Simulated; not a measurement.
# V2Mg2, PBEsol: a self-consistent calculation at fixed positions

Program: an electronic-structure code (development build), plane waves with its own PAW datasets. The cell is a known structure type with other elements put in, at an estimated volume. It was generated, and needn't be a real material.

## Input

Lengths are in Å, energies in eV and positions fractional. Keys for the starting density, mixing and convergence are left out.

```yaml
crystal:
  lattice:
    - [4.533884, 0.0, 0.0]
    - [0.0, 5.483287, 0.0]
    - [0.027455, 0.0, 4.766313]
  atoms:
    - { symbol: V, position: [0.0, 0.182, 0.25] }
    - { symbol: V, position: [0.0, 0.818, 0.75] }
    - { symbol: Mg, position: [0.5, 0.68, 0.25] }
    - { symbol: Mg, position: [0.5, 0.32, 0.75] }
kpoints:
  mp_grid: { grid: [4, 4, 4], shift: [0.0, 0.5, 0.0] }
magnetization:
  spin_polarized: false
scf:
  occupations: { method: gaussian, width: 0.1139 }
  lower_state_search: "off"
hamiltonian:
  pseudopotentials: { kind: paw }
  xc: pbesol
basis:
  ecutwfc: 420
```

## Result

- Free energy: -9587.6202 eV per cell, -2396.9051 eV per atom (its zero depends on the PAW datasets)
- Energy extrapolated to zero smearing: -9587.5823 eV per cell
- Valence electrons: 46
- k-points at the start of the run: 20
- Spin: not polarised

Electrons near each atom are the smooth valence density's integral over a sphere (radii in Å: V 1.40, Mg 1.40). The spheres may overlap, only waves up to 11 Å⁻¹ are summed, and the values aren't ionic charges.

| Atom | Electrons |
|---|---|
| V 1 | 11.49 |
| V 2 | 11.49 |
| Mg 3 | 8.71 |
| Mg 4 | 8.71 |

Long-wave Fourier components of the smooth valence density, as its integral over the cell times exp(-iG·r), in electrons:

| h k l | d, Å | Re | Im |
|---|---|---|---|
| 0 1 0 | 5.483 | 1.89 | 0.00 |
| 1 0 0 | 4.534 | 4.30 | 0.00 |
| 0 1 1 | 3.597 | -2.98 | 0.00 |
| 0 1 -1 | 3.597 | 2.98 | 0.00 |
| 1 1 0 | 3.494 | 14.0 | 0.00 |
| 1 -1 0 | 3.494 | 14.0 | 0.00 |
| 1 1 1 | 2.824 | -26.6 | 0.00 |
| 1 -1 1 | 2.824 | 26.6 | 0.00 |
| 1 1 -1 | 2.812 | 26.5 | 0.00 |
| 1 -1 -1 | 2.812 | -26.5 | 0.00 |
| 0 2 0 | 2.742 | -18.5 | 0.00 |
| 0 0 2 | 2.383 | -26.2 | 0.00 |
| 0 2 1 | 2.377 | -20.0 | 0.00 |
| 0 2 -1 | 2.377 | 20.0 | 0.00 |

This state isn't known to be the ground state.
